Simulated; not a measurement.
# ReAu2Br6, r2SCAN: a self-consistent calculation at fixed positions

Program: an electronic-structure code (development build), plane waves with its own PAW datasets. The cell is a known structure type with other elements put in, at an estimated volume. It was generated, and needn't be a real material.

## Input

Lengths are in Å, energies in eV and positions fractional. Keys for the starting density, mixing and convergence are left out.

```yaml
crystal:
  lattice:
    - [6.813892, 0.0, 0.0]
    - [-3.406946, 5.901009, 0.0]
    - [-3.406946, 1.967003, 5.781126]
  atoms:
    - { symbol: Re, position: [0.5, 0.5, 0.5001] }
    - { symbol: Au, position: [0.7657, 0.2343, 0.297] }
    - { symbol: Au, position: [0.2343, 0.7657, 0.703] }
    - { symbol: Br, position: [0.37217, 0.26833, 0.25641] }
    - { symbol: Br, position: [0.73167, 0.84743, 0.25641] }
    - { symbol: Br, position: [0.15257, 0.62783, 0.25641] }
    - { symbol: Br, position: [0.62783, 0.73167, 0.74359] }
    - { symbol: Br, position: [0.26833, 0.15257, 0.74359] }
    - { symbol: Br, position: [0.84743, 0.37217, 0.74359] }
kpoints:
  mp_grid: { grid: [3, 3, 3], shift: [0.0, 0.0, 0.5] }
magnetization:
  spin_polarized: false
scf:
  occupations: { method: fermi_dirac }
  lower_state_search: "off"
hamiltonian:
  pseudopotentials: { kind: paw }
  xc: r2scan
basis:
  ecutwfc: 500
```

## Result

- Free energy: -53966.0077 eV per cell, -5996.2231 eV per atom (its zero depends on the PAW datasets)
- Energy extrapolated to zero smearing: -53965.9070 eV per cell
- Valence electrons: 95
- k-points at the start of the run: 14
- Spin: not polarised

Electrons near each atom are the smooth valence density's integral over a sphere (radii in Å: Re 1.40, Au 1.40, Br 1.40). The spheres may overlap, only waves up to 11 Å⁻¹ are summed, and the values aren't ionic charges.

| Atom | Electrons |
|---|---|
| Re 1 | 13.77 |
| Au 2 | 17.68 |
| Au 3 | 17.68 |
| Br 4 | 6.17 |
| Br 5 | 6.17 |
| Br 6 | 6.16 |
| Br 7 | 6.17 |
| Br 8 | 6.17 |
| Br 9 | 6.16 |

Long-wave Fourier components of the smooth valence density, as its integral over the cell times exp(-iG·r), in electrons:

| h k l | d, Å | Re | Im |
|---|---|---|---|
| 0 0 1 | 5.781 | -23.4 | 0.01 |
| 0 1 0 | 5.587 | -11.6 | 0.00 |
| 1 0 0 | 5.587 | -11.6 | 0.00 |
| 1 -1 -1 | 5.587 | -11.6 | -0.01 |
| 0 1 1 | 4.879 | -13.6 | -0.01 |
| 1 0 -1 | 4.879 | -13.6 | 0.01 |
| 1 -1 0 | 4.879 | -13.6 | 0.00 |
| 0 1 -1 | 3.494 | 29.8 | 0.01 |
| 1 0 1 | 3.494 | 29.8 | -0.01 |
| 1 -1 -2 | 3.494 | 29.8 | 0.01 |
| 1 1 0 | 3.407 | 26.0 | 0.00 |
| 1 -2 -1 | 3.407 | 26.0 | 0.01 |
| 2 -1 -1 | 3.407 | 26.0 | 0.01 |
| 0 1 2 | 2.990 | 3.96 | 0.01 |

This state isn't known to be the ground state.
